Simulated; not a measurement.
# RbLaO2, r2SCAN: a self-consistent calculation at fixed positions

Program: an electronic-structure code (development build), plane waves with its own PAW datasets. The cell is a known structure type with other elements put in, then strained and with its atoms displaced. It was generated, and needn't be a real material.

## Input

Lengths are in Å, energies in eV and positions fractional. Keys for the starting density, mixing and convergence are left out.

```yaml
crystal:
  lattice:
    - [3.733192, -0.092487, -0.049053]
    - [-1.946693, 3.389847, 0.043638]
    - [-1.975978, 1.197975, 6.281472]
  atoms:
    - { symbol: Rb, position: [0.020955, 0.008123, 0.000261] }
    - { symbol: La, position: [0.476768, 0.48421, 0.500701] }
    - { symbol: O, position: [0.215049, 0.750735, 0.714938] }
    - { symbol: O, position: [0.772271, 0.22999, 0.303012] }
kpoints:
  mp_grid: { grid: [6, 6, 3], shift: [0.0, 0.0, 0.5] }
magnetization:
  spin_polarized: false
scf:
  occupations: { method: fermi_dirac }
  lower_state_search: "off"
hamiltonian:
  pseudopotentials: { kind: paw }
  xc: r2scan
basis:
  ecutwfc: 500
```

## Result

- Free energy: -10685.6225 eV per cell, -2671.4056 eV per atom (its zero depends on the PAW datasets)
- Energy extrapolated to zero smearing: -10685.6225 eV per cell
- Valence electrons: 32
- k-points at the start of the run: 56
- Spin: not polarised

Electrons near each atom are the smooth valence density's integral over a sphere (radii in Å: Rb 1.40, La 1.40, O 0.95). The spheres may overlap, only waves up to 11 Å⁻¹ are summed, and the values aren't ionic charges.

| Atom | Electrons |
|---|---|
| Rb 1 | 7.53 |
| La 2 | 8.19 |
| O 3 | 5.63 |
| O 4 | 5.65 |

Long-wave Fourier components of the smooth valence density, as the integral over the cell of the density times exp(-iG·r), in electrons:

| h k l | d, Å | Re | Im |
|---|---|---|---|
| 0 0 1 | 6.249 | -4.24 | 0.22 |
| 1 -1 -1 | 3.291 | 0.35 | -0.59 |
| 0 1 0 | 3.283 | 0.71 | -0.65 |
| 0 1 1 | 3.157 | -0.56 | 0.14 |
| 1 0 0 | 3.137 | 1.86 | -1.14 |
| 0 0 2 | 3.124 | 0.74 | 0.85 |
| 1 -1 0 | 3.106 | -0.56 | 0.03 |
| 1 0 -1 | 3.037 | -0.94 | -0.82 |
| 1 -1 -2 | 2.749 | 15.5 | 0.67 |
| 0 1 -1 | 2.707 | 15.0 | 1.11 |
| 1 0 1 | 2.617 | 14.0 | -0.14 |
| 0 1 2 | 2.507 | 4.04 | -0.63 |
| 1 -1 1 | 2.453 | 4.18 | -0.67 |
| 1 0 -2 | 2.451 | 3.13 | -0.37 |

This state isn't known to be the ground state.
